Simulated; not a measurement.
# PbPdY, a composed functional: a self-consistent calculation at fixed positions

Program: an electronic-structure code (development build), plane waves with its own PAW datasets. The cell is a crystal's, with a point defect. It was generated, and needn't be a real material.

## Input

Lengths are in Å, energies in eV and positions fractional. Keys for the starting density, mixing and convergence are left out.

```yaml
crystal:
  lattice:
    - [0.022209, 3.224589, 3.188771]
    - [3.237817, 0.017748, 3.193232]
    - [3.329227, 3.32046, -0.073661]
  atoms:
    - { symbol: Pb, position: [0.982744, 0.023068, 0.969934], spin: 0.0 }
    - { symbol: Pd, position: [0.24824, 0.238142, 0.249376], spin: 1.0 }
    - { symbol: "Y", position: [0.538424, 0.497671, 0.47821], spin: 0.0 }
kpoints:
  mp_grid: { grid: [3, 3, 3], shift: [0, 0, 0] }
magnetization:
  spin_polarized: true
scf:
  occupations: { method: fermi_dirac, width: 0.1121 }
hamiltonian:
  pseudopotentials: { kind: paw }
  xc:
    exchange: hjs_pbesol
    correlation: pbesol
    exx: { coeff: 0.279, omega: 0.202 }
basis:
  ecutwfc: 420
```

## Result

The hybrid ran on the mesh above. Its free energy and density were then corrected to a 5×5×5 mesh, by adding the change that a PBEsol run showed between the two meshes.

- Free energy: -22548.7221 eV per cell, -7516.2407 eV per atom (its zero depends on the PAW datasets)
- Valence electrons: 43
- k-points at the start of the run: 14
- Spin: collinear, with every site's spin moment under 0.01 μB

Electrons near each atom are the smooth valence density's integral over a sphere (radii in Å: Pb 1.40, Pd 1.40, Y 1.40). The spheres may overlap, only waves up to 11 Å⁻¹ are summed, and the values aren't ionic charges.

| Atom | Electrons |
|---|---|
| Pb 1 | 12.26 |
| Pd 2 | 17.60 |
| Y 3 | 8.93 |

Long-wave Fourier components of the smooth valence density, as its integral over the cell times exp(-iG·r), in electrons:

| h k l | d, Å | Re | Im |
|---|---|---|---|
| 0 0 1 | 3.858 | 2.64 | -12.9 |
| 1 1 1 | 3.743 | 1.37 | 15.5 |
| 0 1 0 | 3.717 | 3.59 | -14.9 |
| 1 0 0 | 3.710 | 2.98 | -11.0 |
| 0 1 1 | 3.270 | 1.37 | 0.25 |
| 1 0 1 | 3.261 | 1.00 | 1.62 |
| 1 1 0 | 3.227 | 1.23 | -2.62 |
| 1 1 2 | 2.350 | 18.1 | 2.86 |
| 0 1 -1 | 2.321 | 17.8 | -1.57 |
| 1 0 -1 | 2.321 | 17.8 | -1.71 |
| 1 2 1 | 2.273 | 17.5 | 1.21 |
| 1 -1 0 | 2.271 | 17.3 | -0.14 |
| 2 1 1 | 2.267 | 17.1 | 1.07 |
| 0 1 2 | 2.004 | 0.77 | 7.49 |

This state isn't known to be the ground state.
